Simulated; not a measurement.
# Sc2Rh2Sn8, PBE: a self-consistent calculation at fixed positions

Program: an electronic-structure code (development build), plane waves with its own PAW datasets. The cell is a known structure type with other elements put in, at an estimated volume. It was generated, and needn't be a real material.

## Input

Lengths are in Å, energies in eV and positions fractional. Keys for the starting density, mixing and convergence are left out.

```yaml
crystal:
  lattice:
    - [0.0, 6.801492, 0.0]
    - [6.801492, 0.0, 0.0]
    - [3.400746, 3.400746, -5.866755]
  atoms:
    - { symbol: Sc, position: [0.0, 0.0, 0.0] }
    - { symbol: Sc, position: [0.5, 0.5, 0.0] }
    - { symbol: Rh, position: [0.25, 0.25, 0.5] }
    - { symbol: Rh, position: [0.75, 0.75, 0.5] }
    - { symbol: Sn, position: [0.70492, 0.52566, 0.26942] }
    - { symbol: Sn, position: [0.52566, 0.02566, 0.26942] }
    - { symbol: Sn, position: [0.02566, 0.20492, 0.26942] }
    - { symbol: Sn, position: [0.20492, 0.70492, 0.26942] }
    - { symbol: Sn, position: [0.79508, 0.29508, 0.73058] }
    - { symbol: Sn, position: [0.97434, 0.79508, 0.73058] }
    - { symbol: Sn, position: [0.47434, 0.97434, 0.73058] }
    - { symbol: Sn, position: [0.29508, 0.47434, 0.73058] }
kpoints:
  mp_grid: { grid: [3, 3, 3], shift: [0.0, 0.0, 0.0] }
magnetization:
  spin_polarized: false
scf:
  occupations: { method: fermi_dirac, width: 0.0142 }
  lower_state_search: "off"
hamiltonian:
  pseudopotentials: { kind: paw }
  xc: pbe
basis:
  ecutwfc: 420
```

## Result

- Free energy: -65275.3287 eV per cell, -5439.6107 eV per atom (its zero depends on the PAW datasets)
- Energy extrapolated to zero smearing: -65275.3266 eV per cell
- Valence electrons: 168
- k-points at the start of the run: 6
- Spin: not polarised

Electrons near each atom are the smooth valence density's integral over a sphere (radii in Å: Sc 1.40, Rh 1.40, Sn 1.40). The spheres may overlap, only waves up to 11 Å⁻¹ are summed, and the values aren't ionic charges.

| Atom | Electrons |
|---|---|
| Sc 1 | 9.62 |
| Sc 2 | 9.62 |
| Rh 3 | 16.22 |
| Rh 4 | 16.22 |
| Sn 5 | 12.25 |
| Sn 6 | 12.25 |
| Sn 7 | 12.25 |
| Sn 8 | 12.25 |
| Sn 9 | 12.25 |
| Sn 10 | 12.25 |
| Sn 11 | 12.25 |
| Sn 12 | 12.25 |

Long-wave Fourier components of the smooth valence density, as its integral over the cell times exp(-iG·r), in electrons:

| h k l | d, Å | Re | Im |
|---|---|---|---|
| 0 0 1 | 5.867 | -23.0 | 0.00 |
| 1 1 1 | 4.809 | 20.1 | 0.00 |
| 1 -1 0 | 4.809 | 20.1 | 0.00 |
| 1 1 0 | 3.719 | -7.54 | 0.00 |
| 1 1 2 | 3.719 | -7.54 | 0.00 |
| 1 -1 1 | 3.719 | -7.54 | 0.00 |
| 1 -1 -1 | 3.719 | -7.54 | 0.00 |
| 0 2 1 | 3.401 | 6.71 | 0.00 |
| 2 0 1 | 3.401 | 6.71 | 0.00 |
| 1 2 1 | 2.944 | 32.4 | 0.00 |
| 1 2 2 | 2.944 | 32.4 | 0.00 |
| 1 -2 0 | 2.944 | -32.4 | 0.00 |
| 1 -2 -1 | 2.944 | -32.4 | 0.00 |
| 2 1 1 | 2.944 | -32.4 | 0.00 |

This state isn't known to be the ground state.
